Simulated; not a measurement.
# Hf4Lu4Ge4, r2SCAN: a self-consistent calculation at fixed positions

Program: an electronic-structure code (development build), plane waves with its own PAW datasets. The cell is a known structure type with other elements put in, at an estimated volume. It was generated, and needn't be a real material.

## Input

Lengths are in Å, energies in eV and positions fractional. Keys for the starting density, mixing and convergence are left out.

```yaml
crystal:
  lattice:
    - [6.951712, 0.0, 0.0]
    - [0.0, 4.371744, 0.0]
    - [0.0, 0.0, 7.849681]
  atoms:
    - { symbol: Hf, position: [0.338, 0.25, 0.43821] }
    - { symbol: Hf, position: [0.162, 0.75, 0.93821] }
    - { symbol: Hf, position: [0.838, 0.25, 0.06179] }
    - { symbol: Hf, position: [0.662, 0.75, 0.56179] }
    - { symbol: Lu, position: [0.9902, 0.25, 0.6899] }
    - { symbol: Lu, position: [0.5098, 0.75, 0.1899] }
    - { symbol: Lu, position: [0.4902, 0.25, 0.8101] }
    - { symbol: Lu, position: [0.0098, 0.75, 0.3101] }
    - { symbol: Ge, position: [0.2118, 0.25, 0.1152] }
    - { symbol: Ge, position: [0.2882, 0.75, 0.6152] }
    - { symbol: Ge, position: [0.7118, 0.25, 0.3848] }
    - { symbol: Ge, position: [0.7882, 0.75, 0.8848] }
kpoints:
  mp_grid: { grid: [3, 4, 3], shift: [0.5, 0.5, 0.0] }
magnetization:
  spin_polarized: false
scf:
  occupations: { method: fermi_dirac }
  lower_state_search: "off"
hamiltonian:
  pseudopotentials: { kind: paw }
  xc: r2scan
basis:
  ecutwfc: 500
```

## Result

- Free energy: -139123.2813 eV per cell, -11593.6068 eV per atom (its zero depends on the PAW datasets)
- Energy extrapolated to zero smearing: -139123.1194 eV per cell
- Valence electrons: 260
- k-points at the start of the run: 8
- Spin: not polarised

Electrons near each atom are the smooth valence density's integral over a sphere (radii in Å: Hf 1.40, Lu 1.40, Ge 1.40). The spheres may overlap, only waves up to 11 Å⁻¹ are summed, and the values aren't ionic charges.

| Atom | Electrons |
|---|---|
| Hf 1 | 24.25 |
| Hf 2 | 24.25 |
| Hf 3 | 24.25 |
| Hf 4 | 24.25 |
| Lu 5 | 23.00 |
| Lu 6 | 23.00 |
| Lu 7 | 23.00 |
| Lu 8 | 23.00 |
| Ge 9 | 13.43 |
| Ge 10 | 13.43 |
| Ge 11 | 13.43 |
| Ge 12 | 13.43 |

Long-wave Fourier components of the smooth valence density, as its integral over the cell times exp(-iG·r), in electrons:

| h k l | d, Å | Re | Im |
|---|---|---|---|
| 1 0 1 | 5.204 | 20.4 | 0.00 |
| 1 0 -1 | 5.204 | 20.4 | 0.00 |
| 0 0 2 | 3.925 | 6.14 | 0.00 |
| 0 1 1 | 3.819 | 12.8 | 0.00 |
| 0 1 -1 | 3.819 | -12.8 | 0.00 |
| 2 0 0 | 3.476 | 2.60 | 0.00 |
| 1 0 2 | 3.418 | 7.66 | 0.00 |
| 1 0 -2 | 3.418 | -7.66 | 0.00 |
| 1 1 1 | 3.347 | 26.9 | 0.00 |
| 1 1 -1 | 3.347 | 26.9 | 0.00 |
| 1 -1 1 | 3.347 | -26.9 | 0.00 |
| 1 -1 -1 | 3.347 | -26.9 | 0.00 |
| 2 0 1 | 3.178 | 4.02 | 0.00 |
| 2 0 -1 | 3.178 | -4.02 | 0.00 |

This state isn't known to be the ground state.
